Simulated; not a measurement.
# ScRu, a composed functional: a self-consistent calculation at fixed positions

Program: an electronic-structure code (development build), plane waves with its own PAW datasets. The cell is strained, with displaced atoms. It was generated, and needn't be a real material.

## Input

Lengths are in Å, energies in eV and positions fractional. Keys for the starting density, mixing and convergence are left out.

```yaml
crystal:
  lattice:
    - [3.170446, -0.015539, 0.003034]
    - [-0.015539, 3.200085, 0.010559]
    - [0.003034, 0.010559, 3.190789]
  atoms:
    - { symbol: Sc, position: [0.570798, 0.483771, 0.506414] }
    - { symbol: Ru, position: [0.044901, 0.975929, 0.021819] }
kpoints:
  mp_grid: { grid: [6, 6, 6], shift: [0.5, 0.0, 0.5] }
magnetization:
  spin_polarized: false
scf:
  occupations: { method: fermi_dirac, width: 0.0192 }
  lower_state_search: "off"
hamiltonian:
  pseudopotentials: { kind: paw }
  xc: { exchange: r2scan, correlation: pbesol }
basis:
  ecutwfc: 500
```

## Result

- Free energy: -8043.3761 eV per cell, -4021.6881 eV per atom (its zero depends on the PAW datasets)
- Energy extrapolated to zero smearing: -8043.3747 eV per cell
- Valence electrons: 27
- k-points at the start of the run: 108
- Spin: not polarised

Electrons near each atom are the smooth valence density's integral over a sphere (radii in Å: Sc 1.40, Ru 1.40). The spheres may overlap, only waves up to 11 Å⁻¹ are summed, and the values aren't ionic charges.

| Atom | Electrons |
|---|---|
| Sc 1 | 9.86 |
| Ru 2 | 15.28 |

Long-wave Fourier components of the smooth valence density, as its integral over the cell times exp(-iG·r), in electrons:

| h k l | d, Å | Re | Im |
|---|---|---|---|
| 0 1 0 | 3.200 | 3.51 | 0.87 |
| 0 0 1 | 3.191 | 3.51 | -1.15 |
| 1 0 0 | 3.170 | 3.83 | 0.03 |
| 0 1 1 | 2.267 | 11.8 | 0.39 |
| 1 -1 0 | 2.263 | 10.4 | -5.41 |
| 0 1 -1 | 2.252 | 11.3 | 2.65 |
| 1 0 1 | 2.251 | 10.5 | -5.04 |
| 1 0 -1 | 2.247 | 11.2 | -2.85 |
| 1 1 0 | 2.241 | 11.3 | -2.47 |
| 1 -1 -1 | 1.849 | 1.61 | 0.29 |
| 1 -1 1 | 1.843 | 1.18 | -0.69 |
| 1 1 1 | 1.839 | 1.44 | 0.03 |
| 1 1 -1 | 1.829 | 1.49 | 1.08 |
| 0 2 0 | 1.600 | 6.09 | 1.62 |

This state isn't known to be the ground state.
